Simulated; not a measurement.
# YbGa4Ti2, PBE: a self-consistent calculation at fixed positions

Program: an electronic-structure code (development build), plane waves with its own PAW datasets. The cell is a known structure type with other elements put in, then strained and with its atoms displaced. It was generated, and needn't be a real material.

## Input

Lengths are in Å, energies in eV and positions fractional. Keys for the starting density, mixing and convergence are left out.

```yaml
crystal:
  lattice:
    - [-3.580079, 3.366762, 2.762305]
    - [3.440328, -3.352775, 2.574141]
    - [3.482276, 3.254973, -2.745186]
  atoms:
    - { symbol: Yb, position: [0.016268, 0.005788, 0.008467] }
    - { symbol: Ga, position: [0.303973, 0.317893, 0.585914] }
    - { symbol: Ga, position: [0.299076, 0.687097, 0.98025] }
    - { symbol: Ga, position: [0.682137, 0.67645, 0.370057] }
    - { symbol: Ga, position: [0.687901, 0.309487, 0.009826] }
    - { symbol: Ti, position: [0.725014, 0.235845, 0.522661] }
    - { symbol: Ti, position: [0.22975, 0.760304, 0.49668] }
kpoints:
  mp_grid: { grid: [4, 5, 4], shift: [0.0, 0.5, 0.0] }
magnetization:
  spin_polarized: false
scf:
  occupations: { method: fermi_dirac }
  lower_state_search: "off"
hamiltonian:
  pseudopotentials: { kind: paw }
  xc: pbe
basis:
  ecutwfc: 420
```

## Result

- Free energy: -33929.3369 eV per cell, -4847.0481 eV per atom (its zero depends on the PAW datasets)
- Energy extrapolated to zero smearing: -33929.1962 eV per cell
- Valence electrons: 100
- k-points at the start of the run: 42
- Spin: not polarised

Electrons near each atom are the smooth valence density's integral over a sphere (radii in Å: Yb 1.40, Ga 1.40, Ti 1.40). The spheres may overlap, only waves up to 11 Å⁻¹ are summed, and the values aren't ionic charges.

| Atom | Electrons |
|---|---|
| Yb 1 | 22.13 |
| Ga 2 | 12.23 |
| Ga 3 | 12.23 |
| Ga 4 | 12.24 |
| Ga 5 | 12.27 |
| Ti 6 | 10.95 |
| Ti 7 | 10.99 |

Long-wave Fourier components of the smooth valence density, as its integral over the cell times exp(-iG·r), in electrons:

| h k l | d, Å | Re | Im |
|---|---|---|---|
| 1 -1 0 | 4.851 | 6.64 | -3.81 |
| 0 0 1 | 4.714 | 5.86 | -1.59 |
| 1 0 -1 | 4.329 | 5.91 | -0.08 |
| 1 0 0 | 4.160 | 3.81 | -2.66 |
| 0 1 -1 | 4.144 | 5.49 | 0.84 |
| 0 1 0 | 4.122 | 3.65 | -0.92 |
| 1 -1 -1 | 3.457 | 6.05 | 4.56 |
| 1 -1 1 | 3.310 | 1.98 | -4.50 |
| 2 -1 -1 | 2.737 | 24.8 | -0.92 |
| 1 0 -2 | 2.683 | 18.0 | -3.64 |
| 1 1 -1 | 2.666 | 36.5 | -5.00 |
| 2 -1 0 | 2.657 | 23.9 | -2.02 |
| 1 -2 0 | 2.627 | 20.2 | -0.45 |
| 0 1 -2 | 2.603 | 27.3 | -1.78 |

This state isn't known to be the ground state.
